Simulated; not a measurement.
# Ge2Tb2K2, PBE: a self-consistent calculation at fixed positions

Program: an electronic-structure code (development build), plane waves with its own PAW datasets. The cell is a known structure type with other elements put in, then strained and with its atoms displaced. It was generated, and needn't be a real material.

## Input

Lengths are in Å, energies in eV and positions fractional. Keys for the starting density, mixing and convergence are left out.

```yaml
crystal:
  lattice:
    - [4.507624, 0.001199, -0.118227]
    - [0.001199, 4.312261, -0.016749]
    - [-0.223492, -0.031662, 8.80042]
  atoms:
    - { symbol: Ge, position: [0.215707, 0.237369, 0.241323] }
    - { symbol: Ge, position: [0.796603, 0.769643, 0.757916] }
    - { symbol: Tb, position: [0.226594, 0.15024, 0.644404] }
    - { symbol: Tb, position: [0.79917, 0.720924, 0.344806] }
    - { symbol: K, position: [0.745582, 0.227875, 0.969561] }
    - { symbol: K, position: [0.246436, 0.712537, 0.951018] }
kpoints:
  mp_grid: { grid: [4, 4, 2], shift: [0.5, 0.0, 0.0] }
magnetization:
  spin_polarized: false
scf:
  occupations: { method: fermi_dirac }
  lower_state_search: "off"
hamiltonian:
  pseudopotentials: { kind: paw }
  xc: pbe
basis:
  ecutwfc: 420
```

## Result

- Free energy: -31541.6891 eV per cell, -5256.9482 eV per atom (its zero depends on the PAW datasets)
- Energy extrapolated to zero smearing: -31540.8195 eV per cell
- Valence electrons: 84
- k-points at the start of the run: 16
- Spin: not polarised

Electrons near each atom are the smooth valence density's integral over a sphere (radii in Å: Ge 1.40, Tb 1.40, K 1.40). The spheres may overlap, only waves up to 11 Å⁻¹ are summed, and the values aren't ionic charges.

| Atom | Electrons |
|---|---|
| Ge 1 | 12.80 |
| Ge 2 | 13.06 |
| Tb 3 | 16.82 |
| Tb 4 | 16.74 |
| K 5 | 8.03 |
| K 6 | 8.08 |

Long-wave Fourier components of the smooth valence density, as its integral over the cell times exp(-iG·r), in electrons:

| h k l | d, Å | Re | Im |
|---|---|---|---|
| 0 0 1 | 8.791 | -3.51 | 3.37 |
| 1 0 0 | 4.503 | 12.6 | -0.72 |
| 0 0 2 | 4.396 | -20.9 | 5.46 |
| 0 1 0 | 4.312 | 7.62 | 2.39 |
| 1 0 -1 | 4.095 | -4.20 | 2.22 |
| 1 0 1 | 3.927 | -2.71 | 0.15 |
| 0 1 -1 | 3.883 | -1.06 | -9.70 |
| 0 1 1 | 3.860 | -6.92 | 7.61 |
| 1 0 -2 | 3.230 | 16.7 | -2.46 |
| 1 1 0 | 3.115 | -28.6 | -3.50 |
| 1 -1 0 | 3.114 | 30.4 | -9.76 |
| 0 1 -2 | 3.090 | 20.2 | 6.54 |
| 1 0 2 | 3.067 | -29.7 | 1.10 |
| 0 1 2 | 3.067 | -26.5 | -11.8 |

This state isn't known to be the ground state.
